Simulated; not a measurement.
# Pt2Sn2Hf2, a composed functional: a self-consistent calculation at fixed positions

Program: an electronic-structure code (development build), plane waves with its own PAW datasets. The cell is a known structure type with other elements put in, at an estimated volume, with no exact symmetry. It was generated, and needn't be a real material.

## Input

Lengths are in Å, energies in eV and positions fractional. Keys for the starting density, mixing and convergence are left out.

```yaml
crystal:
  lattice:
    - [-3.14597636, 0.04307749, 3.04226878]
    - [3.35034336, -0.13677899, 3.24663579]
    - [-0.17985647, 6.45323211, -0.0937015]
  atoms:
    - { symbol: Pt, position: [0.018104, 0.988784, 0.496784] }
    - { symbol: Pt, position: [0.486546, 0.492559, 0.00089] }
    - { symbol: Sn, position: [0.00952, 0.987411, 0.00453] }
    - { symbol: Sn, position: [0.494485, 0.490917, 0.503233] }
    - { symbol: Hf, position: [0.964719, 0.504981, 0.225189] }
    - { symbol: Hf, position: [0.478232, 0.995035, 0.745284] }
kpoints:
  mp_grid: { grid: [3, 3, 2], shift: [0, 0, 0] }
magnetization:
  spin_polarized: false
scf:
  occupations: { method: fermi_dirac }
hamiltonian:
  pseudopotentials: { kind: paw }
  xc:
    exchange: pbe
    correlation: pbe
    exx: { coeff: 0.303, omega: 0.264 }
basis:
  ecutwfc: 420
```

## Result

The hybrid ran on the mesh above. Its free energy and density were then corrected to a 4×4×3 mesh, by adding the change that a PBE run showed between the two meshes.

- Free energy: -68554.1818 eV per cell, -11425.6970 eV per atom (its zero depends on the PAW datasets)
- Valence electrons: 116
- k-points at the start of the run: 10
- Spin: not polarised

Electrons near each atom are the smooth valence density's integral over a sphere (radii in Å: Pt 1.40, Sn 1.40, Hf 1.40). The spheres may overlap, only waves up to 11 Å⁻¹ are summed, and the values aren't ionic charges.

| Atom | Electrons |
|---|---|
| Pt 1 | 17.04 |
| Pt 2 | 17.12 |
| Sn 3 | 12.52 |
| Sn 4 | 12.41 |
| Hf 5 | 24.15 |
| Hf 6 | 24.11 |

Long-wave Fourier components of the smooth valence density, as the integral over the cell of the density times exp(-iG·r), in electrons:

| h k l | d, Å | Re | Im |
|---|---|---|---|
| 0 0 1 | 6.444 | 2.95 | -0.24 |
| 0 1 0 | 4.657 | -0.02 | 1.93 |
| 1 0 0 | 4.373 | -0.35 | -2.03 |
| 0 1 -1 | 3.884 | -10.5 | -39.1 |
| 0 1 1 | 3.673 | -10.1 | 37.8 |
| 1 0 1 | 3.649 | 3.96 | -37.5 |
| 1 0 -1 | 3.589 | -9.64 | 38.9 |
| 1 -1 0 | 3.240 | 4.59 | -9.66 |
| 0 0 2 | 3.222 | 5.04 | -7.22 |
| 1 1 0 | 3.139 | 4.34 | -4.49 |
| 1 -1 1 | 2.959 | -4.46 | -0.15 |
| 1 1 -1 | 2.852 | -1.80 | 1.43 |
| 1 -1 -1 | 2.833 | 0.51 | 1.72 |
| 1 1 1 | 2.793 | -2.38 | 0.26 |

This state isn't known to be the ground state.
